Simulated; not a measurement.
# Si2YbCu2, PBE0: a self-consistent calculation at fixed positions

Program: an electronic-structure code (development build), plane waves with its own PAW datasets. The cell is a known structure type with other elements put in, at an estimated volume. It was generated, and needn't be a real material.

## Input

Lengths are in Å, energies in eV and positions fractional. Keys for the starting density, mixing and convergence are left out.

```yaml
crystal:
  lattice:
    - [0.0, 3.940841, 0.0]
    - [3.940841, 0.0, 0.0]
    - [1.97042, 1.97042, -4.919369]
  atoms:
    - { symbol: Si, position: [0.382, 0.382, 0.236] }
    - { symbol: Si, position: [0.618, 0.618, 0.764] }
    - { symbol: Yb, position: [0.0, 0.0, 0.0], spin: 1.0 }
    - { symbol: Cu, position: [0.75, 0.25, 0.5], spin: 1.0 }
    - { symbol: Cu, position: [0.25, 0.75, 0.5], spin: 1.0 }
kpoints:
  mp_grid: { grid: [5, 5, 4], shift: [0, 0, 0] }
magnetization:
  spin_polarized: true
scf:
  occupations: { method: gaussian, width: 0.0612 }
hamiltonian:
  pseudopotentials: { kind: paw }
  xc: pbe0
basis:
  ecutwfc: 420
```

## Result

- Free energy: -28315.1486 eV per cell, -5663.0297 eV per atom (its zero depends on the PAW datasets)
- Energy extrapolated to zero smearing: -28315.1486 eV per cell
- Valence electrons: 70
- k-points at the start of the run: 33
- Spin: collinear
- Total spin moment of the cell: about 0.3 μB

Electrons near each atom are the smooth valence density's integral over a sphere (radii in Å: Si 1.40, Yb 1.40, Cu 1.40). The spheres may overlap, only waves up to 11 Å⁻¹ are summed, and the values aren't ionic charges. The spin moments are the program's own, from other spheres that don't overlap.

| Atom | Electrons | Spin moment, μB |
|---|---|---|
| Si 1 | 3.69 | -0.02 |
| Si 2 | 3.69 | -0.02 |
| Yb 3 | 22.03 | 0.53 |
| Cu 4 | 18.93 | -0.03 |
| Cu 5 | 18.93 | -0.03 |

Long-wave Fourier components of the smooth valence density, as its integral over the cell times exp(-iG·r), in electrons:

| h k l | d, Å | Re | Im |
|---|---|---|---|
| 0 0 1 | 4.919 | -13.3 | 0.00 |
| 1 0 0 | 3.658 | 15.6 | 0.00 |
| 0 1 0 | 3.658 | 15.6 | 0.00 |
| 0 1 1 | 3.658 | 15.6 | 0.00 |
| 1 0 1 | 3.658 | 15.6 | 0.00 |
| 1 1 1 | 2.787 | -10.9 | 0.00 |
| 1 -1 0 | 2.787 | -10.9 | 0.00 |
| 0 1 2 | 2.521 | 15.2 | 0.00 |
| 0 1 -1 | 2.521 | 15.2 | 0.00 |
| 1 0 -1 | 2.521 | 15.2 | 0.00 |
| 1 0 2 | 2.521 | 15.2 | 0.00 |
| 0 0 2 | 2.460 | 39.6 | 0.00 |
| 1 1 0 | 2.425 | 40.3 | 0.00 |
| 1 1 2 | 2.425 | 40.3 | 0.00 |

This state isn't known to be the ground state.
